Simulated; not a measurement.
# Hg2Mn4O8, PBE: a self-consistent calculation at fixed positions

Program: an electronic-structure code (development build), plane waves with its own PAW datasets. The cell is a known structure type with other elements put in, then strained and with its atoms displaced. It was generated, and needn't be a real material.

## Input

Lengths are in Å, energies in eV and positions fractional. Keys for the starting density, mixing and convergence are left out.

```yaml
crystal:
  lattice:
    - [-0.030939, 6.119833, 0.037978]
    - [6.194133, -0.030939, -0.065953]
    - [3.134824, 3.013797, -4.839636]
  atoms:
    - { symbol: Hg, position: [0.030288, 0.007476, 0.962061] }
    - { symbol: Hg, position: [0.800118, 0.23019, 0.472685] }
    - { symbol: Mn, position: [0.932047, 0.674366, 0.708259] }
    - { symbol: Mn, position: [0.3688, 0.614548, 0.230711] }
    - { symbol: Mn, position: [0.326556, 0.571052, 0.820066] }
    - { symbol: Mn, position: [0.474019, 0.102821, 0.226121] }
    - { symbol: O, position: [0.60863, 0.476664, 0.169257] }
    - { symbol: O, position: [0.117972, 0.434141, 0.721421] }
    - { symbol: O, position: [0.153592, 0.42683, 0.241641] }
    - { symbol: O, position: [0.083517, 0.838254, 0.766047] }
    - { symbol: O, position: [0.158377, 0.896484, 0.258733] }
    - { symbol: O, position: [0.644816, 0.38444, 0.741166] }
    - { symbol: O, position: [0.611928, 0.863664, 0.216632] }
    - { symbol: O, position: [0.640947, 0.863067, 0.723227] }
kpoints:
  mp_grid: { grid: [4, 4, 4], shift: [0.5, 0.0, 0.0] }
magnetization:
  spin_polarized: true
scf:
  occupations: { method: fermi_dirac }
hamiltonian:
  pseudopotentials: { kind: paw }
  xc: pbe
total_charge: 1
basis:
  ecutwfc: 420
```

## Result

- Free energy: -47762.8119 eV per cell, -3411.6294 eV per atom (its zero depends on the PAW datasets)
- Energy extrapolated to zero smearing: -47762.7281 eV per cell
- Valence electrons: 147
- k-points at the start of the run: 32
- Spin: collinear
- Total spin moment of the cell: about -6.5 μB

Electrons near each atom are the smooth valence density's integral over a sphere (radii in Å: Hg 1.40, Mn 1.40, O 0.95). The spheres may overlap, only waves up to 11 Å⁻¹ are summed, and the values aren't ionic charges. The spin moments are the program's own, from other spheres that don't overlap.

| Atom | Electrons | Spin moment, μB |
|---|---|---|
| Hg 1 | 18.73 | -0.01 |
| Hg 2 | 18.96 | 0.00 |
| Mn 3 | 15.34 | -2.41 |
| Mn 4 | 15.60 | -2.50 |
| Mn 5 | 14.09 | 3.49 |
| Mn 6 | 14.49 | -2.99 |
| O 7 | 5.66 | 0.00 |
| O 8 | 5.63 | -0.05 |
| O 9 | 5.83 | -0.02 |
| O 10 | 5.83 | -0.10 |
| O 11 | 5.53 | 0.03 |
| O 12 | 5.45 | -0.05 |
| O 13 | 5.68 | -0.01 |
| O 14 | 5.61 | 0.02 |

Long-wave Fourier components of the smooth valence density, as its integral over the cell times exp(-iG·r), in electrons:

| h k l | d, Å | Re | Im |
|---|---|---|---|
| 0 1 1 | 5.264 | -6.93 | 1.38 |
| 1 0 0 | 5.197 | 5.51 | -4.70 |
| 0 1 0 | 5.161 | -3.14 | 7.52 |
| 1 0 1 | 5.139 | -7.65 | 9.02 |
| 0 0 1 | 4.824 | 7.37 | 0.32 |
| 1 -1 0 | 4.374 | -5.91 | 8.60 |
| 1 1 1 | 4.332 | -3.73 | -0.08 |
| 1 -1 -1 | 3.280 | 18.5 | -11.0 |
| 1 1 2 | 3.233 | 26.3 | 1.76 |
| 1 1 0 | 3.213 | 26.3 | 14.0 |
| 1 -1 1 | 3.202 | 32.1 | 7.12 |
| 0 2 1 | 3.096 | 23.3 | -7.09 |
| 2 0 1 | 3.060 | 20.7 | -10.8 |
| 0 1 2 | 2.880 | 28.5 | -22.9 |

This state isn't known to be the ground state.
